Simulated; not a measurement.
# Br2Sc2O2, PBE: a self-consistent calculation at fixed positions

Program: an electronic-structure code (development build), plane waves with its own PAW datasets. The cell is a known structure type with other elements put in, then strained and with its atoms displaced. It was generated, and needn't be a real material.

## Input

Lengths are in Å, energies in eV and positions fractional. Keys for the starting density, mixing and convergence are left out.

```yaml
crystal:
  lattice:
    - [3.789753, 0.021901, 0.017734]
    - [0.021901, 3.754191, 0.015377]
    - [0.038934, 0.033759, 8.257124]
  atoms:
    - { symbol: Br, position: [0.993477, 0.4886, 0.679055] }
    - { symbol: Br, position: [0.5124, 0.00928, 0.342677] }
    - { symbol: Sc, position: [0.979738, 0.508261, 0.129943] }
    - { symbol: Sc, position: [0.48721, 0.998186, 0.869559] }
    - { symbol: O, position: [0.002569, 0.008107, 0.999959] }
    - { symbol: O, position: [0.505762, 0.495887, 0.002277] }
kpoints:
  mp_grid: { grid: [5, 5, 2], shift: [0.5, 0.5, 0.5] }
magnetization:
  spin_polarized: false
scf:
  occupations: { method: fermi_dirac }
  lower_state_search: "off"
hamiltonian:
  pseudopotentials: { kind: paw }
  xc: pbe
basis:
  ecutwfc: 420
```

## Result

- Free energy: -10983.7524 eV per cell, -1830.6254 eV per atom (its zero depends on the PAW datasets)
- Energy extrapolated to zero smearing: -10983.7524 eV per cell
- Valence electrons: 48
- k-points at the start of the run: 25
- Spin: not polarised

Electrons near each atom are the smooth valence density's integral over a sphere (radii in Å: Br 1.40, Sc 1.40, O 0.95). The spheres may overlap, only waves up to 11 Å⁻¹ are summed, and the values aren't ionic charges.

| Atom | Electrons |
|---|---|
| Br 1 | 6.07 |
| Br 2 | 6.05 |
| Sc 3 | 9.55 |
| Sc 4 | 9.54 |
| O 5 | 5.70 |
| O 6 | 5.70 |

Long-wave Fourier components of the smooth valence density, as the integral over the cell of the density times exp(-iG·r), in electrons:

| h k l | d, Å | Re | Im |
|---|---|---|---|
| 0 0 1 | 8.257 | 19.1 | 0.34 |
| 0 0 2 | 4.128 | 5.14 | 0.50 |
| 1 0 0 | 3.789 | -0.02 | 0.95 |
| 0 1 0 | 3.754 | 0.01 | -0.46 |
| 1 0 1 | 3.456 | 1.58 | -3.48 |
| 1 0 -1 | 3.432 | -0.74 | 3.69 |
| 0 1 1 | 3.428 | -0.17 | 3.94 |
| 0 1 -1 | 3.407 | -0.69 | -3.65 |
| 1 0 2 | 2.805 | 0.59 | -15.9 |
| 0 1 2 | 2.789 | 0.76 | 15.9 |
| 1 0 -2 | 2.779 | -1.64 | 15.6 |
| 0 1 -2 | 2.766 | 0.29 | -16.0 |
| 0 0 3 | 2.752 | 4.16 | -1.20 |
| 1 1 0 | 2.682 | -7.29 | -1.23 |

This state isn't known to be the ground state.
